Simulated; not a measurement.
# TeK2Cl6, r2SCAN0: a self-consistent calculation at fixed positions

Program: an electronic-structure code (development build), plane waves with its own PAW datasets. The cell is strained, with displaced atoms. It was generated, and needn't be a real material.

## Input

Lengths are in Å, energies in eV and positions fractional. Keys for the starting density, mixing and convergence are left out.

```yaml
crystal:
  lattice:
    - [0.079216, 7.170903, 0.081681]
    - [7.474722, 0.079216, -0.07821]
    - [3.832272, 3.567302, -4.97768]
  atoms:
    - { symbol: Te, position: [0.954512, 0.014258, 0.039263] }
    - { symbol: K, position: [0.211805, 0.745668, 0.524522] }
    - { symbol: K, position: [0.783375, 0.285296, 0.466907] }
    - { symbol: Cl, position: [0.233409, 0.195927, 0.521775] }
    - { symbol: Cl, position: [0.737248, 0.717674, 0.532787] }
    - { symbol: Cl, position: [0.227938, 0.270617, 0.986397] }
    - { symbol: Cl, position: [0.246207, 0.732176, 0.995583] }
    - { symbol: Cl, position: [0.782611, 0.771488, 0.005007] }
    - { symbol: Cl, position: [0.736572, 0.264728, 0.012168] }
kpoints:
  mp_grid: { grid: [2, 2, 2], shift: [0, 0, 0] }
magnetization:
  spin_polarized: false
scf:
  occupations: { method: fermi_dirac }
hamiltonian:
  pseudopotentials: { kind: paw }
  xc: r2scan0
basis:
  ecutwfc: 500
```

## Result

The hybrid ran on the mesh above. Its free energy and density were then corrected to a 3×3×4 mesh, by adding the change that an r2SCAN run showed between the two meshes.

- Free energy: -16591.0588 eV per cell, -1843.4510 eV per atom (its zero depends on the PAW datasets)
- Valence electrons: 76
- k-points at the start of the run: 8
- Spin: not polarised

Electrons near each atom are the smooth valence density's integral over a sphere (radii in Å: Te 1.40, K 1.40, Cl 1.28). The spheres may overlap, only waves up to 11 Å⁻¹ are summed, and the values aren't ionic charges.

| Atom | Electrons |
|---|---|
| Te 1 | 13.84 |
| K 2 | 7.78 |
| K 3 | 7.78 |
| Cl 4 | 6.20 |
| Cl 5 | 6.22 |
| Cl 6 | 6.23 |
| Cl 7 | 6.18 |
| Cl 8 | 6.27 |
| Cl 9 | 6.23 |

Long-wave Fourier components of the smooth valence density, as its integral over the cell times exp(-iG·r), in electrons:

| h k l | d, Å | Re | Im |
|---|---|---|---|
| 0 1 1 | 6.040 | 9.42 | -4.19 |
| 0 1 0 | 5.914 | 11.0 | -0.69 |
| 1 0 0 | 5.883 | 17.8 | 3.35 |
| 1 0 1 | 5.754 | 14.9 | 0.35 |
| 1 1 1 | 5.231 | 10.3 | 4.24 |
| 1 -1 0 | 5.117 | 8.80 | 1.70 |
| 0 0 1 | 4.978 | 9.66 | -1.51 |
| 0 2 1 | 3.736 | 12.1 | -1.06 |
| 1 -1 -1 | 3.626 | 10.9 | 7.31 |
| 1 1 0 | 3.609 | 13.1 | 0.01 |
| 1 1 2 | 3.603 | 13.2 | -2.57 |
| 2 0 1 | 3.584 | 13.0 | 3.66 |
| 1 -1 1 | 3.513 | 13.1 | 6.75 |
| 1 2 2 | 3.178 | 1.88 | -3.37 |

This state isn't known to be the ground state.
